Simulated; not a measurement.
# NdO4H4, PBE: a self-consistent calculation at fixed positions

Program: an electronic-structure code (development build), plane waves with its own PAW datasets. The system is an isolated atom, molecule or cluster in a periodic box.

## Input

Lengths are in Å, energies in eV and positions fractional. Keys for the starting density, mixing and convergence are left out.

```yaml
crystal:
  lattice:
    - [14.368892, 0.0, 0.0]
    - [0.0, 15.99738, 0.0]
    - [0.0, 0.0, 14.438348]
  atoms:
    - { symbol: Nd, position: [0.434867212, 0.499849382, 0.559235739], spin: 3 }
    - { symbol: O, position: [0.387993131, 0.509399639, 0.392440681] }
    - { symbol: H, position: [0.439248233, 0.517065562, 0.353448022] }
    - { symbol: O, position: [0.355156491, 0.370433843, 0.619367319] }
    - { symbol: H, position: [0.371660177, 0.319002572, 0.589477996] }
    - { symbol: O, position: [0.387737951, 0.62323332, 0.646551978] }
    - { symbol: H, position: [0.412776602, 0.680997428, 0.626630388] }
    - { symbol: O, position: [0.607232649, 0.478245346, 0.5688354] }
    - { symbol: H, position: [0.644843509, 0.484579564, 0.512709729] }
kpoints:
  mp_grid: { grid: [1, 1, 1], shift: [0.0, 0.0, 0.0] }
magnetization:
  spin_polarized: true
scf:
  occupations: { method: fermi_dirac, width: 0.0368 }
hamiltonian:
  pseudopotentials: { kind: paw }
  xc: pbe
basis:
  ecutwfc: 420
```

## Result

- Free energy: -9663.4819 eV per cell, -1073.7202 eV per atom (its zero depends on the PAW datasets)
- Energy extrapolated to zero smearing: -9663.4632 eV per cell
- Valence electrons: 42
- k-points at the start of the run: 1
- Spin: collinear
- Total spin moment of the cell: about 2.0 μB

Electrons near each atom are the smooth valence density's integral over a sphere (radii in Å: Nd 1.40, O 0.95, H 0.66). The spheres may overlap, only waves up to 11 Å⁻¹ are summed, and the values aren't ionic charges. The spin moments are the program's own, from other spheres that don't overlap.

| Atom | Electrons | Spin moment, μB |
|---|---|---|
| Nd 1 | 11.29 | 2.91 |
| O 2 | 5.72 | -0.08 |
| H 3 | 1.14 | 0.00 |
| O 4 | 5.69 | -0.10 |
| H 5 | 1.07 | 0.00 |
| O 6 | 5.64 | -0.09 |
| H 7 | 0.90 | 0.00 |
| O 8 | 5.68 | -0.09 |
| H 9 | 1.02 | 0.00 |

Long-wave Fourier components of the smooth valence density, as its integral over the cell times exp(-iG·r), in electrons:

| h k l | d, Å | Re | Im |
|---|---|---|---|
| 0 1 0 | 15.997 | -36.4 | -0.68 |
| 0 0 1 | 14.438 | -33.3 | 13.1 |
| 1 0 0 | 14.369 | -32.4 | -14.9 |
| 0 1 1 | 10.718 | 29.6 | -8.19 |
| 0 1 -1 | 10.718 | 29.3 | 10.8 |
| 1 1 0 | 10.690 | 28.5 | 11.1 |
| 1 -1 0 | 10.690 | 28.5 | 11.7 |
| 1 0 1 | 10.185 | 30.4 | 0.75 |
| 1 0 -1 | 10.185 | 21.6 | 20.2 |
| 1 1 1 | 8.591 | -24.6 | -1.40 |
| 1 1 -1 | 8.591 | -21.3 | -15.6 |
| 1 -1 1 | 8.591 | -26.1 | -0.29 |
| 1 -1 -1 | 8.591 | -21.1 | -15.1 |
| 0 2 0 | 7.999 | 23.9 | 0.93 |

This state isn't known to be the ground state.
